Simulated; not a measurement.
# Ag2Se2K2, a composed functional: a self-consistent calculation at fixed positions

Program: an electronic-structure code (development build), plane waves with its own PAW datasets. The cell is strained, with displaced atoms. It was generated, and needn't be a real material.

## Input

Lengths are in Å, energies in eV and positions fractional. Keys for the starting density, mixing and convergence are left out.

```yaml
crystal:
  lattice:
    - [4.498549, -0.000937, -0.002234]
    - [-0.000937, 4.502141, 0.001147]
    - [-0.003751, 0.001926, 7.556323]
  atoms:
    - { symbol: Ag, position: [0.010912, 0.993101, 0.996749] }
    - { symbol: Ag, position: [0.49409, 0.440997, 0.981237] }
    - { symbol: Se, position: [0.997048, 0.464866, 0.19427] }
    - { symbol: Se, position: [0.460194, 0.949661, 0.809989] }
    - { symbol: K, position: [0.986039, 0.564611, 0.647131] }
    - { symbol: K, position: [0.540609, 0.025468, 0.307696] }
kpoints:
  mp_grid: { grid: [2, 2, 1], shift: [0, 0, 0] }
magnetization:
  spin_polarized: false
scf:
  occupations: { method: gaussian, width: 0.0304 }
hamiltonian:
  pseudopotentials: { kind: paw }
  xc:
    exchange: hjs_pbesol
    correlation: pbesol
    exx: { coeff: 0.17, omega: 0.297 }
basis:
  ecutwfc: 420
```

## Result

The hybrid ran on the mesh above. Its free energy and density were then corrected to a 4×4×3 mesh, by adding the change that a PBEsol run showed between the two meshes.

- Free energy: -28987.2063 eV per cell, -4831.2011 eV per atom (its zero depends on the PAW datasets)
- Valence electrons: 88
- k-points at the start of the run: 4
- Spin: not polarised

Electrons near each atom are the smooth valence density's integral over a sphere (radii in Å: Ag 1.40, Se 1.40, K 1.40). The spheres may overlap, only waves up to 11 Å⁻¹ are summed, and the values aren't ionic charges.

| Atom | Electrons |
|---|---|
| Ag 1 | 18.17 |
| Ag 2 | 18.14 |
| Se 3 | 15.08 |
| Se 4 | 15.17 |
| K 5 | 7.87 |
| K 6 | 7.88 |

Long-wave Fourier components of the smooth valence density, as the integral over the cell of the density times exp(-iG·r), in electrons:

| h k l | d, Å | Re | Im |
|---|---|---|---|
| 0 0 1 | 7.556 | 38.4 | 1.19 |
| 0 1 0 | 4.502 | 1.14 | -2.20 |
| 1 0 0 | 4.498 | 0.59 | -2.46 |
| 0 1 1 | 3.869 | -5.97 | 6.02 |
| 1 0 -1 | 3.867 | -5.88 | 10.8 |
| 0 1 -1 | 3.867 | 11.0 | -16.5 |
| 1 0 1 | 3.864 | 2.56 | -17.7 |
| 0 0 2 | 3.778 | 3.67 | 2.69 |
| 1 -1 0 | 3.183 | -6.85 | -4.78 |
| 1 1 0 | 3.182 | -5.22 | -0.11 |
| 1 -1 -1 | 2.934 | 16.8 | -5.89 |
| 1 1 -1 | 2.933 | 18.4 | -3.47 |
| 1 -1 1 | 2.932 | 25.1 | -0.52 |
| 1 1 1 | 2.932 | 24.4 | 3.45 |

This state isn't known to be the ground state.
